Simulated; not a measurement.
# Ti2S2, PBE with spin-orbit coupling: a self-consistent calculation at fixed positions

Program: an electronic-structure code (development build), plane waves with its own PAW datasets. The cell is a known structure type with other elements put in, at an estimated volume. It was generated, and needn't be a real material.

## Input

Lengths are in Å, energies in eV and positions fractional. Keys for the starting density, mixing and convergence are left out.

```yaml
crystal:
  lattice:
    - [0.0, 5.328964, 5.328964]
    - [2.664482, 0.0, 2.664482]
    - [2.664482, 2.664482, 0.0]
  atoms:
    - { symbol: Ti, position: [0.125, 0.25, 0.25], spin: 1, spin_axis: [0.70711, 0.70711, 0.0] }
    - { symbol: Ti, position: [0.625, 0.25, 0.25], spin: 1, spin_axis: [0.70711, 0.70711, 0.0] }
    - { symbol: S, position: [0.0, 0.0, 0.0] }
    - { symbol: S, position: [0.5, 0.0, 0.0] }
kpoints:
  mp_grid: { grid: [3, 6, 6], shift: [0.5, 0.0, 0.0] }
magnetization:
  noncollinear: true
  spin_orbit: true
scf:
  occupations: { method: fermi_dirac }
hamiltonian:
  pseudopotentials: { kind: paw_fr }
  xc: pbe
basis:
  ecutwfc: 420
```

## Result

- Free energy: -6807.4419 eV per cell, -1701.8605 eV per atom (its zero depends on the PAW datasets)
- Energy extrapolated to zero smearing: -6807.3555 eV per cell
- Valence electrons: 36
- k-points at the start of the run: 108 (the crystal's symmetry wasn't imposed)
- Spin: spinor wavefunctions, with every site's spin moment under 0.01 μB

Electrons near each atom are the smooth valence density's integral over a sphere (radii in Å: Ti 1.40, S 1.32). The spheres may overlap, only waves up to 11 Å⁻¹ are summed, and the values aren't ionic charges.

| Atom | Electrons |
|---|---|
| Ti 1 | 11.21 |
| Ti 2 | 11.21 |
| S 3 | 5.73 |
| S 4 | 5.73 |

Long-wave Fourier components of the smooth valence density, as its integral over the cell times exp(-iG·r), in electrons:

| h k l | d, Å | Re | Im |
|---|---|---|---|
| 0 1 0 | 3.077 | 5.51 | -14.9 |
| 2 0 0 | 3.077 | 5.52 | -14.9 |
| 2 1 1 | 3.077 | 5.51 | 14.9 |
| 0 0 1 | 3.077 | 5.51 | -14.9 |
| 0 1 1 | 2.664 | -8.98 | 0.00 |
| 2 0 1 | 2.664 | -8.98 | 0.00 |
| 2 1 0 | 2.664 | -8.98 | 0.00 |
| 0 1 -1 | 1.884 | 10.2 | 0.00 |
| 2 0 -1 | 1.884 | 10.2 | 0.00 |
| 2 1 2 | 1.884 | 10.2 | 0.00 |
| 2 2 1 | 1.884 | 10.2 | 0.00 |
| 2 -1 0 | 1.884 | 10.2 | 0.00 |
| 4 1 1 | 1.884 | 10.2 | 0.00 |
| 0 2 1 | 1.607 | 0.14 | 6.87 |

This state isn't known to be the ground state.
